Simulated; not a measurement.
# AlCl2, a composed functional: a self-consistent calculation at fixed positions

Program: an electronic-structure code (development build), plane waves with its own PAW datasets. The cell is a known structure type with other elements put in, at an estimated volume. It was generated, and needn't be a real material.

## Input

Lengths are in Å, energies in eV and positions fractional. Keys for the starting density, mixing and convergence are left out.

```yaml
crystal:
  lattice:
    - [1.814765, 3.143264, 0.0]
    - [-1.814765, 3.143264, 0.0]
    - [0.0, 0.0, 5.877823]
  atoms:
    - { symbol: Al, position: [0.0, 0.0, 0.0] }
    - { symbol: Cl, position: [0.3333, 0.3334, 0.25] }
    - { symbol: Cl, position: [0.6667, 0.6666, 0.75] }
kpoints:
  mp_grid: { grid: [6, 6, 3], shift: [0.0, 0.0, 0.5] }
magnetization:
  spin_polarized: false
scf:
  occupations: { method: cold, width: 0.0143 }
  lower_state_search: "off"
hamiltonian:
  pseudopotentials: { kind: paw }
  xc: { exchange: r2scan, correlation: pbesol }
basis:
  ecutwfc: 500
```

## Result

- Free energy: -2718.0174 eV per cell, -906.0058 eV per atom (its zero depends on the PAW datasets)
- Energy extrapolated to zero smearing: -2718.0172 eV per cell
- Valence electrons: 17
- k-points at the start of the run: 34
- Spin: not polarised

Electrons near each atom are the smooth valence density's integral over a sphere (radii in Å: Al 1.40, Cl 1.28). The spheres may overlap, only waves up to 11 Å⁻¹ are summed, and the values aren't ionic charges.

| Atom | Electrons |
|---|---|
| Al 1 | 1.86 |
| Cl 2 | 6.25 |
| Cl 3 | 6.25 |

Long-wave Fourier components of the smooth valence density, as its integral over the cell times exp(-iG·r), in electrons:

| h k l | d, Å | Re | Im |
|---|---|---|---|
| 0 0 1 | 5.878 | 1.78 | 0.00 |
| 0 1 0 | 3.143 | -3.22 | 0.00 |
| 1 1 0 | 3.143 | -3.22 | 0.00 |
| 1 0 0 | 3.143 | -3.22 | 0.00 |
| 0 0 2 | 2.939 | -6.35 | 0.00 |
| 0 1 1 | 2.772 | -5.11 | 0.00 |
| 0 1 -1 | 2.772 | 5.64 | 0.00 |
| 1 0 1 | 2.772 | -5.11 | 0.00 |
| 1 0 -1 | 2.772 | 5.65 | 0.00 |
| 1 1 1 | 2.772 | 5.65 | 0.00 |
| 1 1 -1 | 2.772 | -5.11 | 0.00 |
| 0 1 2 | 2.147 | 1.60 | 0.00 |
| 0 1 -2 | 2.147 | 1.84 | 0.00 |
| 1 1 2 | 2.147 | 1.84 | 0.00 |

This state isn't known to be the ground state.
